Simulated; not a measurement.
# Sc2Zn6, r2SCAN: a self-consistent calculation at fixed positions

Program: an electronic-structure code (development build), plane waves with its own PAW datasets. The cell is a known structure type with other elements put in, then strained and with its atoms displaced. It was generated, and needn't be a real material.

## Input

Lengths are in Å, energies in eV and positions fractional. Keys for the starting density, mixing and convergence are left out.

```yaml
crystal:
  lattice:
    - [2.963745, 5.011318, -0.065684]
    - [-2.828908, 4.93347, 0.044703]
    - [-0.08463, -0.009287, 4.355464]
  atoms:
    - { symbol: Sc, position: [0.341435, 0.368477, 0.264746] }
    - { symbol: Sc, position: [0.630762, 0.694103, 0.761891] }
    - { symbol: Zn, position: [0.801397, 0.817873, 0.249597] }
    - { symbol: Zn, position: [0.176758, 0.667137, 0.749061] }
    - { symbol: Zn, position: [0.282991, 0.858426, 0.192066] }
    - { symbol: Zn, position: [0.184463, 0.113329, 0.731691] }
    - { symbol: Zn, position: [0.745859, 0.345328, 0.226627] }
    - { symbol: Zn, position: [0.700809, 0.164576, 0.696939] }
kpoints:
  mp_grid: { grid: [4, 4, 4], shift: [0.5, 0.0, 0.5] }
magnetization:
  spin_polarized: false
scf:
  occupations: { method: methfessel_paxton, width: 0.16 }
  lower_state_search: "off"
hamiltonian:
  pseudopotentials: { kind: paw }
  xc: r2scan
basis:
  ecutwfc: 500
```

## Result

- Free energy: -24235.5146 eV per cell, -3029.4393 eV per atom (its zero depends on the PAW datasets)
- Energy extrapolated to zero smearing: -24235.5144 eV per cell
- Valence electrons: 94
- k-points at the start of the run: 32
- Spin: not polarised

Electrons near each atom are the smooth valence density's integral over a sphere (radii in Å: Sc 1.40, Zn 1.40). The spheres may overlap, only waves up to 11 Å⁻¹ are summed, and the values aren't ionic charges.

| Atom | Electrons |
|---|---|
| Sc 1 | 9.79 |
| Sc 2 | 9.74 |
| Zn 3 | 11.36 |
| Zn 4 | 11.51 |
| Zn 5 | 11.55 |
| Zn 6 | 11.47 |
| Zn 7 | 11.59 |
| Zn 8 | 11.53 |

Long-wave Fourier components of the smooth valence density, as its integral over the cell times exp(-iG·r), in electrons:

| h k l | d, Å | Re | Im |
|---|---|---|---|
| 1 0 0 | 5.061 | -4.32 | 0.20 |
| 1 1 0 | 4.971 | 11.1 | 0.56 |
| 0 1 0 | 4.944 | 4.03 | 4.03 |
| 0 0 1 | 4.353 | 0.42 | 0.16 |
| 1 0 -1 | 3.360 | -6.73 | -5.81 |
| 0 1 1 | 3.319 | 0.46 | 10.4 |
| 1 1 -1 | 3.280 | -0.89 | -5.88 |
| 1 1 1 | 3.269 | 3.54 | -5.11 |
| 1 0 1 | 3.244 | 6.27 | 0.43 |
| 0 1 -1 | 3.218 | -1.97 | 0.63 |
| 2 1 0 | 2.910 | -6.42 | 0.43 |
| 1 -1 0 | 2.894 | -3.18 | -5.63 |
| 1 2 0 | 2.843 | -2.85 | -15.3 |
| 2 0 0 | 2.531 | -39.1 | -9.25 |

This state isn't known to be the ground state.
